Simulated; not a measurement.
# SbTi, a composed functional: a self-consistent calculation at fixed positions

Program: an electronic-structure code (development build), plane waves with its own PAW datasets. The cell is a known structure type with other elements put in, at an estimated volume. It was generated, and needn't be a real material.

## Input

Lengths are in Å, energies in eV and positions fractional. Keys for the starting density, mixing and convergence are left out.

```yaml
crystal:
  lattice:
    - [3.49129, 0.0, 0.0]
    - [0.0, 3.49129, 0.0]
    - [0.0, 0.0, 3.49129]
  atoms:
    - { symbol: Sb, position: [0.0, 0.0, 0.0] }
    - { symbol: Ti, position: [0.5, 0.5, 0.5] }
kpoints:
  mp_grid: { grid: [5, 5, 5], shift: [0.0, 0.0, 0.0] }
magnetization:
  spin_polarized: false
scf:
  occupations: { method: fermi_dirac, width: 0.0906 }
  lower_state_search: "off"
hamiltonian:
  pseudopotentials: { kind: paw }
  xc: { exchange: r2scan, correlation: pbe }
basis:
  ecutwfc: 500
```

## Result

- Free energy: -9003.2438 eV per cell, -4501.6219 eV per atom (its zero depends on the PAW datasets)
- Energy extrapolated to zero smearing: -9003.1984 eV per cell
- Valence electrons: 27
- k-points at the start of the run: 10
- Spin: not polarised

Electrons near each atom are the smooth valence density's integral over a sphere (radii in Å: Sb 1.40, Ti 1.40). The spheres may overlap, only waves up to 11 Å⁻¹ are summed, and the values aren't ionic charges.

| Atom | Electrons |
|---|---|
| Sb 1 | 13.22 |
| Ti 2 | 10.61 |

Long-wave Fourier components of the smooth valence density, as its integral over the cell times exp(-iG·r), in electrons:

| h k l | d, Å | Re | Im |
|---|---|---|---|
| 0 0 1 | 3.491 | 1.91 | 0.00 |
| 0 1 0 | 3.491 | 1.91 | 0.00 |
| 1 0 0 | 3.491 | 1.91 | 0.00 |
| 0 1 1 | 2.469 | 13.5 | 0.00 |
| 0 1 -1 | 2.469 | 13.5 | 0.00 |
| 1 0 1 | 2.469 | 13.5 | 0.00 |
| 1 0 -1 | 2.469 | 13.5 | 0.00 |
| 1 1 0 | 2.469 | 13.5 | 0.00 |
| 1 -1 0 | 2.469 | 13.5 | 0.00 |
| 1 1 1 | 2.016 | 1.02 | 0.00 |
| 1 1 -1 | 2.016 | 1.02 | 0.00 |
| 1 -1 1 | 2.016 | 1.02 | 0.00 |
| 1 -1 -1 | 2.016 | 1.02 | 0.00 |
| 0 0 2 | 1.746 | 8.92 | 0.00 |

This state isn't known to be the ground state.
